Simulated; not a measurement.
# In8As7Ca4, r2SCAN: a self-consistent calculation at fixed positions

Program: an electronic-structure code (development build), plane waves with its own PAW datasets. The cell is a crystal's, with a point defect. It was generated, and needn't be a real material.

## Input

Lengths are in Å, energies in eV and positions fractional. Keys for the starting density, mixing and convergence are left out.

```yaml
crystal:
  lattice:
    - [6.256531, 3.604692, 0.001292]
    - [-2.102024, 3.633295, -0.019456]
    - [4.223608, -0.08471, 17.943552]
  atoms:
    - { symbol: In, position: [0.081647, 0.574091, 0.17521] }
    - { symbol: In, position: [0.585846, 0.058924, 0.17094] }
    - { symbol: In, position: [0.498726, 0.832004, 0.668205] }
    - { symbol: In, position: [0.020738, 0.356053, 0.676545] }
    - { symbol: In, position: [0.984216, 0.687876, 0.334474] }
    - { symbol: In, position: [0.512462, 0.187319, 0.330765] }
    - { symbol: In, position: [0.425835, 0.923395, 0.833542] }
    - { symbol: In, position: [0.921638, 0.408873, 0.826669] }
    - { symbol: As, position: [0.852811, 0.802289, 0.60024] }
    - { symbol: As, position: [0.290016, 0.039384, 0.09981] }
    - { symbol: As, position: [0.79817, 0.521578, 0.097145] }
    - { symbol: As, position: [0.224709, 0.426925, 0.892777] }
    - { symbol: As, position: [0.726817, 0.971978, 0.892506] }
    - { symbol: As, position: [0.135704, 0.19293, 0.394391] }
    - { symbol: As, position: [0.637783, 0.699932, 0.390043] }
    - { symbol: Ca, position: [0.001564, 0.019196, 0.001617] }
    - { symbol: Ca, position: [0.511125, 0.496154, 0.999346] }
    - { symbol: Ca, position: [0.253003, 0.741246, 0.503505] }
    - { symbol: Ca, position: [0.746217, 0.245773, 0.506255] }
kpoints:
  mp_grid: { grid: [3, 4, 1], shift: [0.0, 0.0, 0.5] }
magnetization:
  spin_polarized: false
scf:
  occupations: { method: fermi_dirac, width: 0.0106 }
  lower_state_search: "off"
hamiltonian:
  pseudopotentials: { kind: paw }
  xc: r2scan
basis:
  ecutwfc: 500
```

## Result

- Free energy: -86245.2290 eV per cell, -4539.2226 eV per atom (its zero depends on the PAW datasets)
- Energy extrapolated to zero smearing: -86245.2277 eV per cell
- Valence electrons: 249
- k-points at the start of the run: 7
- Spin: not polarised

Electrons near each atom are the smooth valence density's integral over a sphere (radii in Å: In 1.40, As 1.40, Ca 1.40). The spheres may overlap, only waves up to 11 Å⁻¹ are summed, and the values aren't ionic charges.

| Atom | Electrons |
|---|---|
| In 1 | 11.40 |
| In 2 | 11.40 |
| In 3 | 11.37 |
| In 4 | 11.34 |
| In 5 | 11.52 |
| In 6 | 11.50 |
| In 7 | 11.49 |
| In 8 | 11.50 |
| As 9 | 14.15 |
| As 10 | 14.16 |
| As 11 | 14.20 |
| As 12 | 14.21 |
| As 13 | 14.23 |
| As 14 | 14.17 |
| As 15 | 14.30 |
| Ca 16 | 8.42 |
| Ca 17 | 8.39 |
| Ca 18 | 8.32 |
| Ca 19 | 8.38 |

Long-wave Fourier components of the smooth valence density, as the integral over the cell of the density times exp(-iG·r), in electrons:

| h k l | d, Å | Re | Im |
|---|---|---|---|
| 0 0 1 | 17.933 | 11.8 | -7.81 |
| 0 0 2 | 8.966 | 10.1 | 15.1 |
| 1 0 1 | 7.079 | -9.86 | -3.70 |
| 1 0 0 | 7.078 | 8.92 | 12.5 |
| 1 0 2 | 6.182 | 9.00 | -4.59 |
| 1 0 -1 | 6.180 | -2.43 | -13.0 |
| 0 0 3 | 5.978 | -2.91 | -12.2 |
| 1 0 3 | 5.090 | -7.75 | 8.21 |
| 1 0 -2 | 5.088 | -5.58 | 10.4 |
| 0 0 4 | 4.483 | -77.5 | -1.92 |
| 1 0 4 | 4.179 | 7.75 | -10.9 |
| 1 0 -3 | 4.178 | 10.8 | 1.32 |
| 0 1 -1 | 4.173 | 2.44 | -16.1 |
| 0 1 0 | 4.165 | 4.61 | 6.97 |

This state isn't known to be the ground state.
